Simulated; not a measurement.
# Pt4H4, r2SCAN0: a self-consistent calculation at fixed positions

Program: an electronic-structure code (development build), plane waves with its own PAW datasets. The cell is a known structure type with other elements put in, at an estimated volume. It was generated, and needn't be a real material.

## Input

Lengths are in Å, energies in eV and positions fractional. Keys for the starting density, mixing and convergence are left out.

```yaml
crystal:
  lattice:
    - [4.459711, 0.0, 0.0]
    - [0.0, 4.459711, 0.0]
    - [0.0, 0.0, 4.811743]
  atoms:
    - { symbol: Pt, position: [0.25, 0.25, 0.25] }
    - { symbol: Pt, position: [0.25, 0.75, 0.75] }
    - { symbol: Pt, position: [0.75, 0.75, 0.25] }
    - { symbol: Pt, position: [0.75, 0.25, 0.75] }
    - { symbol: H, position: [0.0, 0.0, 0.0] }
    - { symbol: H, position: [0.5, 0.5, 0.5] }
    - { symbol: H, position: [0.0, 0.0, 0.5] }
    - { symbol: H, position: [0.5, 0.5, 0.0] }
kpoints:
  mp_grid: { grid: [2, 2, 2], shift: [0, 0, 0] }
magnetization:
  spin_polarized: false
scf:
  occupations: { method: fermi_dirac }
hamiltonian:
  pseudopotentials: { kind: paw }
  xc: r2scan0
basis:
  ecutwfc: 500
```

## Result

The hybrid ran on the mesh above. Its free energy and density were then corrected to a 4×4×4 mesh, by adding the change that an r2SCAN run showed between the two meshes.

- Free energy: -50193.6267 eV per cell, -6274.2033 eV per atom (its zero depends on the PAW datasets)
- Valence electrons: 76
- k-points at the start of the run: 6
- Spin: not polarised

Electrons near each atom are the smooth valence density's integral over a sphere (radii in Å: Pt 1.40, H 0.66). The spheres may overlap, only waves up to 11 Å⁻¹ are summed, and the values aren't ionic charges.

| Atom | Electrons |
|---|---|
| Pt 1 | 16.77 |
| Pt 2 | 16.77 |
| Pt 3 | 16.77 |
| Pt 4 | 16.77 |
| H 5 | 0.61 |
| H 6 | 0.61 |
| H 7 | 0.61 |
| H 8 | 0.61 |

Long-wave Fourier components of the smooth valence density, as its integral over the cell times exp(-iG·r), in electrons:

| h k l | d, Å | Re | Im |
|---|---|---|---|
| 1 1 0 | 3.154 | 2.36 | 0.00 |
| 1 -1 0 | 3.154 | 2.36 | 0.00 |
| 1 1 1 | 2.638 | 0.00 | 38.0 |
| 1 1 -1 | 2.638 | 0.00 | -38.0 |
| 1 -1 1 | 2.638 | 0.00 | -38.0 |
| 1 -1 -1 | 2.638 | 0.00 | 38.0 |
| 0 0 2 | 2.406 | -32.1 | 0.00 |
| 0 2 0 | 2.230 | -28.9 | 0.00 |
| 2 0 0 | 2.230 | -28.9 | 0.00 |
| 1 1 2 | 1.913 | 1.41 | 0.00 |
| 1 1 -2 | 1.913 | 1.41 | 0.00 |
| 1 -1 2 | 1.913 | 1.41 | 0.00 |
| 1 -1 -2 | 1.913 | 1.41 | 0.00 |
| 0 2 2 | 1.635 | 18.0 | 0.00 |

This state isn't known to be the ground state.
